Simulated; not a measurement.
# Ag4Ca4, r2SCAN with spin-orbit coupling: a self-consistent calculation at fixed positions

Program: an electronic-structure code (development build), plane waves with its own PAW datasets. The cell is strained, with displaced atoms. It was generated, and needn't be a real material.

## Input

Lengths are in Å, energies in eV and positions fractional. Keys for the starting density, mixing and convergence are left out.

```yaml
crystal:
  lattice:
    - [8.102009, -0.053167, 0.135925]
    - [2.062901, -6.018151, 0.145234]
    - [-0.077457, 0.090126, -4.859449]
  atoms:
    - { symbol: Ag, position: [0.216008, 0.136355, 0.956069] }
    - { symbol: Ag, position: [0.726384, 0.137443, 0.969696] }
    - { symbol: Ag, position: [0.276375, 0.865242, 0.496116] }
    - { symbol: Ag, position: [0.761206, 0.860123, 0.503707] }
    - { symbol: Ca, position: [0.068116, 0.66193, 0.028473] }
    - { symbol: Ca, position: [0.549827, 0.699797, 0.990011] }
    - { symbol: Ca, position: [0.394692, 0.353306, 0.472115] }
    - { symbol: Ca, position: [0.929844, 0.329305, 0.497012] }
kpoints:
  mp_grid: { grid: [3, 3, 4], shift: [0.5, 0.0, 0.5] }
magnetization:
  noncollinear: true
  spin_orbit: true
scf:
  occupations: { method: fermi_dirac }
hamiltonian:
  pseudopotentials: { kind: paw_fr }
  xc: r2scan
basis:
  ecutwfc: 500
```

## Result

- Free energy: -37670.6973 eV per cell, -4708.8372 eV per atom (its zero depends on the PAW datasets)
- Energy extrapolated to zero smearing: -37670.6237 eV per cell
- Valence electrons: 116
- k-points at the start of the run: 18
- Spin: spinor wavefunctions, with every site's spin moment under 0.01 μB

Electrons near each atom are the smooth valence density's integral over a sphere (radii in Å: Ag 1.40, Ca 1.40). The spheres may overlap, only waves up to 11 Å⁻¹ are summed, and the values aren't ionic charges.

| Atom | Electrons |
|---|---|
| Ag 1 | 18.05 |
| Ag 2 | 17.99 |
| Ag 3 | 18.05 |
| Ag 4 | 18.01 |
| Ca 5 | 8.32 |
| Ca 6 | 8.31 |
| Ca 7 | 8.32 |
| Ca 8 | 8.31 |

Long-wave Fourier components of the smooth valence density, as the integral over the cell of the density times exp(-iG·r), in electrons:

| h k l | d, Å | Re | Im |
|---|---|---|---|
| 1 0 0 | 7.646 | 0.12 | -2.21 |
| 0 1 0 | 6.001 | 28.6 | 1.11 |
| 1 1 0 | 5.726 | -2.21 | -2.26 |
| 0 0 1 | 4.855 | -0.91 | 5.11 |
| 1 0 -1 | 4.134 | 1.91 | 0.99 |
| 1 -1 0 | 4.109 | -0.67 | 5.64 |
| 1 0 1 | 4.064 | 0.23 | 0.68 |
| 2 1 0 | 3.851 | -38.8 | -1.79 |
| 0 1 -1 | 3.844 | -3.58 | -26.9 |
| 2 0 0 | 3.823 | -40.3 | -0.89 |
| 1 1 -1 | 3.796 | -1.14 | 1.67 |
| 0 1 1 | 3.708 | 5.81 | -15.4 |
| 1 1 1 | 3.616 | 5.05 | -0.09 |
| 1 2 0 | 3.171 | 0.85 | -5.30 |

This state isn't known to be the ground state.
